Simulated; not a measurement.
# TaZn4P3, PBE: a self-consistent calculation at fixed positions

Program: an electronic-structure code (development build), plane waves with its own PAW datasets. The cell is a known structure type with other elements put in, then strained and with its atoms displaced. It was generated, and needn't be a real material.

## Input

Lengths are in Å, energies in eV and positions fractional. Keys for the starting density, mixing and convergence are left out.

```yaml
crystal:
  lattice:
    - [3.838908, 0.020761, -0.022473]
    - [0.020761, 3.713548, -0.059598]
    - [-0.055743, -0.147832, 9.920146]
  atoms:
    - { symbol: Ta, position: [0.993419, 0.007809, 0.503897] }
    - { symbol: Zn, position: [0.005434, 0.47225, 0.155163] }
    - { symbol: Zn, position: [0.476839, 0.011893, 0.153112] }
    - { symbol: Zn, position: [0.999163, 0.507643, 0.837606] }
    - { symbol: Zn, position: [0.501991, 0.016148, 0.843895] }
    - { symbol: P, position: [0.50193, 0.523528, 0.288305] }
    - { symbol: P, position: [0.492779, 0.488249, 0.713863] }
    - { symbol: P, position: [0.009323, 0.994161, 0.000963] }
kpoints:
  mp_grid: { grid: [5, 5, 2], shift: [0.0, 0.5, 0.0] }
magnetization:
  spin_polarized: false
scf:
  occupations: { method: fermi_dirac }
  lower_state_search: "off"
hamiltonian:
  pseudopotentials: { kind: paw }
  xc: pbe
basis:
  ecutwfc: 420
```

## Result

- Free energy: -25470.3607 eV per cell, -3183.7951 eV per atom (its zero depends on the PAW datasets)
- Energy extrapolated to zero smearing: -25470.2706 eV per cell
- Valence electrons: 76
- k-points at the start of the run: 26
- Spin: not polarised

Electrons near each atom are the smooth valence density's integral over a sphere (radii in Å: Ta 1.40, Zn 1.40, P 1.39). The spheres may overlap, only waves up to 11 Å⁻¹ are summed, and the values aren't ionic charges.

| Atom | Electrons |
|---|---|
| Ta 1 | 10.58 |
| Zn 2 | 11.75 |
| Zn 3 | 11.79 |
| Zn 4 | 11.77 |
| Zn 5 | 11.80 |
| P 6 | 4.65 |
| P 7 | 4.77 |
| P 8 | 4.93 |

Long-wave Fourier components of the smooth valence density, as its integral over the cell times exp(-iG·r), in electrons:

| h k l | d, Å | Re | Im |
|---|---|---|---|
| 0 0 1 | 9.916 | 15.8 | 0.68 |
| 0 0 2 | 4.958 | -8.99 | -0.96 |
| 1 0 0 | 3.839 | 5.52 | -1.45 |
| 0 1 0 | 3.712 | 5.39 | -2.92 |
| 1 0 -1 | 3.593 | -3.04 | -1.53 |
| 1 0 1 | 3.566 | -5.75 | -1.08 |
| 0 1 -1 | 3.512 | -2.62 | -1.04 |
| 0 1 1 | 3.442 | -4.48 | -1.25 |
| 0 0 3 | 3.305 | -36.9 | -1.24 |
| 1 0 -2 | 3.052 | 12.5 | 1.36 |
| 1 0 2 | 3.019 | 9.13 | 0.01 |
| 0 1 -2 | 3.017 | 13.9 | 0.85 |
| 0 1 2 | 2.929 | 10.0 | 0.24 |
| 1 1 0 | 2.683 | -21.8 | -0.56 |

This state isn't known to be the ground state.
